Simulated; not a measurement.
# Mn2Si2Yb, PBE with spin-orbit coupling: a self-consistent calculation at fixed positions

Program: an electronic-structure code (development build), plane waves with its own PAW datasets. The cell is a known structure type with other elements put in, at an estimated volume. It was generated, and needn't be a real material.

## Input

Lengths are in Å, energies in eV and positions fractional. Keys for the starting density, mixing and convergence are left out.

```yaml
crystal:
  lattice:
    - [0.0, 4.009576, 0.0]
    - [4.009576, 0.0, 0.0]
    - [2.004788, 2.004788, -4.890141]
  atoms:
    - { symbol: Mn, position: [0.75, 0.25, 0.5], spin: 4.5, spin_axis: [1.0, 0.0, 0.0] }
    - { symbol: Mn, position: [0.25, 0.75, 0.5], spin: 4.5, spin_axis: [-0.5, 0.86602, 0.0] }
    - { symbol: Si, position: [0.375, 0.375, 0.25] }
    - { symbol: Si, position: [0.625, 0.625, 0.75] }
    - { symbol: Yb, position: [0.0, 0.0, 0.0], spin: 1, spin_axis: [-0.49999, -0.86603, 0.0] }
kpoints:
  mp_grid: { grid: [5, 5, 4], shift: [0.0, 0.0, 0.5] }
magnetization:
  noncollinear: true
  spin_orbit: true
scf:
  occupations: { method: cold, width: 0.059 }
hamiltonian:
  pseudopotentials: { kind: paw_fr }
  xc: pbe
basis:
  ecutwfc: 420
```

## Result

- Free energy: -22883.0460 eV per cell, -4576.6092 eV per atom (its zero depends on the PAW datasets)
- Energy extrapolated to zero smearing: -22883.0492 eV per cell
- Valence electrons: 62
- k-points at the start of the run: 100
- Spin: spinor wavefunctions
- Total spin moment of the cell: about (0.3, 0.3, -3.3) μB

Electrons near each atom are the smooth valence density's integral over a sphere (radii in Å: Mn 1.40, Si 1.40, Yb 1.40). The spheres may overlap, only waves up to 11 Å⁻¹ are summed, and the values aren't ionic charges. The spin moments are the program's own, under a smooth weight round each atom that overlaps its neighbours', so an atom can show some of a neighbour's spin and they needn't add up to the total.

| Atom | Electrons | Spin moment (x, y, z), μB |
|---|---|---|
| Mn 1 | 14.84 | 1.01, -0.56, -1.55 |
| Mn 2 | 14.84 | -0.69, 0.90, -1.57 |
| Si 3 | 3.83 | 0.00, 0.00, 0.00 |
| Si 4 | 3.83 | 0.00, 0.00, 0.00 |
| Yb 5 | 22.03 | 0.01, 0.01, -0.07 |

Long-wave Fourier components of the smooth valence density, as its integral over the cell times exp(-iG·r), in electrons:

| h k l | d, Å | Re | Im |
|---|---|---|---|
| 0 0 1 | 4.890 | -5.57 | 0.00 |
| 0 1 0 | 3.710 | 15.8 | 0.00 |
| 0 1 1 | 3.710 | 15.8 | 0.00 |
| 1 0 0 | 3.710 | 15.8 | 0.00 |
| 1 0 1 | 3.710 | 15.8 | 0.00 |
| 1 1 1 | 2.835 | -2.42 | 0.00 |
| 1 -1 0 | 2.835 | -2.42 | 0.00 |
| 0 1 2 | 2.530 | 15.5 | 0.00 |
| 0 1 -1 | 2.530 | 15.5 | 0.00 |
| 1 0 2 | 2.530 | 15.5 | 0.00 |
| 1 0 -1 | 2.530 | 15.5 | 0.00 |
| 1 1 0 | 2.453 | 32.2 | 0.00 |
| 1 1 2 | 2.453 | 32.2 | 0.00 |
| 1 -1 1 | 2.453 | 32.2 | 0.00 |

This state isn't known to be the ground state.
